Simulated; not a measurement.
# I3F4O8, r2SCAN: a self-consistent calculation at fixed positions

Program: an electronic-structure code (development build), plane waves with its own PAW datasets. The cell is a crystal's, with a point defect. It was generated, and needn't be a real material.

## Input

Lengths are in Å, energies in eV and positions fractional. Keys for the starting density, mixing and convergence are left out.

```yaml
crystal:
  lattice:
    - [5.756421, 0.045682, -0.088115]
    - [0.047571, 5.847873, 0.035821]
    - [-0.124514, 0.048608, 7.605765]
  atoms:
    - { symbol: I, position: [0.217603, 0.589223, 0.158027] }
    - { symbol: I, position: [0.289653, 0.407993, 0.65793] }
    - { symbol: I, position: [0.703632, 0.900119, 0.828974] }
    - { symbol: F, position: [0.36913, 0.315634, 0.090363] }
    - { symbol: F, position: [0.131383, 0.681675, 0.58025] }
    - { symbol: F, position: [0.871112, 0.181418, 0.926398] }
    - { symbol: F, position: [0.634705, 0.816263, 0.42256] }
    - { symbol: O, position: [0.942517, 0.450061, 0.241935] }
    - { symbol: O, position: [0.557096, 0.547731, 0.737747] }
    - { symbol: O, position: [0.431315, 0.052666, 0.76433] }
    - { symbol: O, position: [0.06061, 0.955731, 0.246381] }
    - { symbol: O, position: [0.093534, 0.675537, 0.954949] }
    - { symbol: O, position: [0.394241, 0.339411, 0.442301] }
    - { symbol: O, position: [0.601112, 0.832024, 0.047717] }
    - { symbol: O, position: [0.889841, 0.165801, 0.55337] }
kpoints:
  mp_grid: { grid: [3, 3, 3], shift: [0.5, 0.0, 0.5] }
magnetization:
  spin_polarized: false
scf:
  occupations: { method: fermi_dirac }
  lower_state_search: "off"
hamiltonian:
  pseudopotentials: { kind: paw }
  xc: r2scan
basis:
  ecutwfc: 500
```

## Result

- Free energy: -30336.6696 eV per cell, -2022.4446 eV per atom (its zero depends on the PAW datasets)
- Energy extrapolated to zero smearing: -30336.3182 eV per cell
- Valence electrons: 127
- k-points at the start of the run: 14
- Spin: not polarised

Electrons near each atom are the smooth valence density's integral over a sphere (radii in Å: I 1.40, F 0.96, O 0.95). The spheres may overlap, only waves up to 11 Å⁻¹ are summed, and the values aren't ionic charges.

| Atom | Electrons |
|---|---|
| I 1 | 15.69 |
| I 2 | 15.63 |
| I 3 | 15.42 |
| F 4 | 6.72 |
| F 5 | 6.72 |
| F 6 | 6.64 |
| F 7 | 6.43 |
| O 8 | 5.45 |
| O 9 | 5.68 |
| O 10 | 5.69 |
| O 11 | 5.13 |
| O 12 | 5.76 |
| O 13 | 5.63 |
| O 14 | 5.62 |
| O 15 | 5.12 |

Long-wave Fourier components of the smooth valence density, as its integral over the cell times exp(-iG·r), in electrons:

| h k l | d, Å | Re | Im |
|---|---|---|---|
| 0 0 1 | 7.603 | 7.69 | 12.3 |
| 0 1 0 | 5.847 | -12.1 | 7.99 |
| 1 0 0 | 5.754 | -4.54 | -13.8 |
| 0 1 1 | 4.664 | 10.4 | 17.7 |
| 1 0 -1 | 4.660 | 13.4 | 19.7 |
| 0 1 -1 | 4.606 | 1.98 | -1.59 |
| 1 0 1 | 4.519 | -8.65 | -8.32 |
| 1 1 0 | 4.135 | -9.36 | 36.4 |
| 1 -1 0 | 4.068 | 5.08 | 33.9 |
| 0 0 2 | 3.801 | -6.49 | -12.5 |
| 1 1 -1 | 3.654 | 3.14 | 8.02 |
| 1 -1 -1 | 3.635 | -1.09 | -3.49 |
| 1 1 1 | 3.612 | -7.71 | -2.72 |
| 1 -1 1 | 3.541 | -17.7 | 12.3 |

This state isn't known to be the ground state.
